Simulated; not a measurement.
# Br4S4, r2SCAN: a self-consistent calculation at fixed positions

Program: an electronic-structure code (development build), plane waves with its own PAW datasets. The cell is a known structure type with other elements put in, at an estimated volume. It was generated, and needn't be a real material.

## Input

Lengths are in Å, energies in eV and positions fractional. Keys for the starting density, mixing and convergence are left out.

```yaml
crystal:
  lattice:
    - [-13.828798, 0.0, 0.0]
    - [0.0, -3.314429, 2.609179]
    - [0.0, 3.314429, 2.609179]
  atoms:
    - { symbol: Br, position: [0.83361, 0.9389, 0.0611] }
    - { symbol: Br, position: [0.16639, 0.0611, 0.9389] }
    - { symbol: Br, position: [0.66639, 0.4389, 0.5611] }
    - { symbol: Br, position: [0.33361, 0.5611, 0.4389] }
    - { symbol: S, position: [0.94816, 0.1849, 0.4403] }
    - { symbol: S, position: [0.05184, 0.4403, 0.1849] }
    - { symbol: S, position: [0.55184, 0.6849, 0.9403] }
    - { symbol: S, position: [0.44816, 0.9403, 0.6849] }
kpoints:
  mp_grid: { grid: [2, 5, 5], shift: [0.0, 0.0, 0.0] }
magnetization:
  spin_polarized: false
scf:
  occupations: { method: fermi_dirac }
  lower_state_search: "off"
hamiltonian:
  pseudopotentials: { kind: paw }
  xc: r2scan
basis:
  ecutwfc: 500
```

## Result

- Free energy: -14794.0141 eV per cell, -1849.2518 eV per atom (its zero depends on the PAW datasets)
- Energy extrapolated to zero smearing: -14794.0140 eV per cell
- Valence electrons: 52
- k-points at the start of the run: 18
- Spin: not polarised

Electrons near each atom are the smooth valence density's integral over a sphere (radii in Å: Br 1.40, S 1.32). The spheres may overlap, only waves up to 11 Å⁻¹ are summed, and the values aren't ionic charges.

| Atom | Electrons |
|---|---|
| Br 1 | 5.99 |
| Br 2 | 5.99 |
| Br 3 | 5.99 |
| Br 4 | 5.99 |
| S 5 | 5.10 |
| S 6 | 5.10 |
| S 7 | 5.10 |
| S 8 | 5.10 |

Long-wave Fourier components of the smooth valence density, as its integral over the cell times exp(-iG·r), in electrons:

| h k l | d, Å | Re | Im |
|---|---|---|---|
| 2 0 0 | 6.914 | 4.35 | 0.00 |
| 1 0 1 | 3.931 | 3.96 | -8.53 |
| 1 0 -1 | 3.931 | 3.96 | 8.53 |
| 1 1 0 | 3.931 | 3.96 | -8.53 |
| 1 -1 0 | 3.931 | 3.96 | 8.53 |
| 2 0 1 | 3.527 | 2.56 | -4.81 |
| 2 0 -1 | 3.527 | -2.56 | -4.81 |
| 2 1 0 | 3.527 | -2.56 | 4.81 |
| 2 -1 0 | 3.527 | 2.56 | 4.81 |
| 4 0 0 | 3.457 | -3.93 | 0.00 |
| 0 1 -1 | 3.314 | 8.97 | 0.00 |
| 1 1 -1 | 3.223 | -11.0 | 0.00 |
| 1 -1 1 | 3.223 | 11.0 | 0.00 |
| 3 0 1 | 3.064 | -12.3 | -3.62 |

This state isn't known to be the ground state.
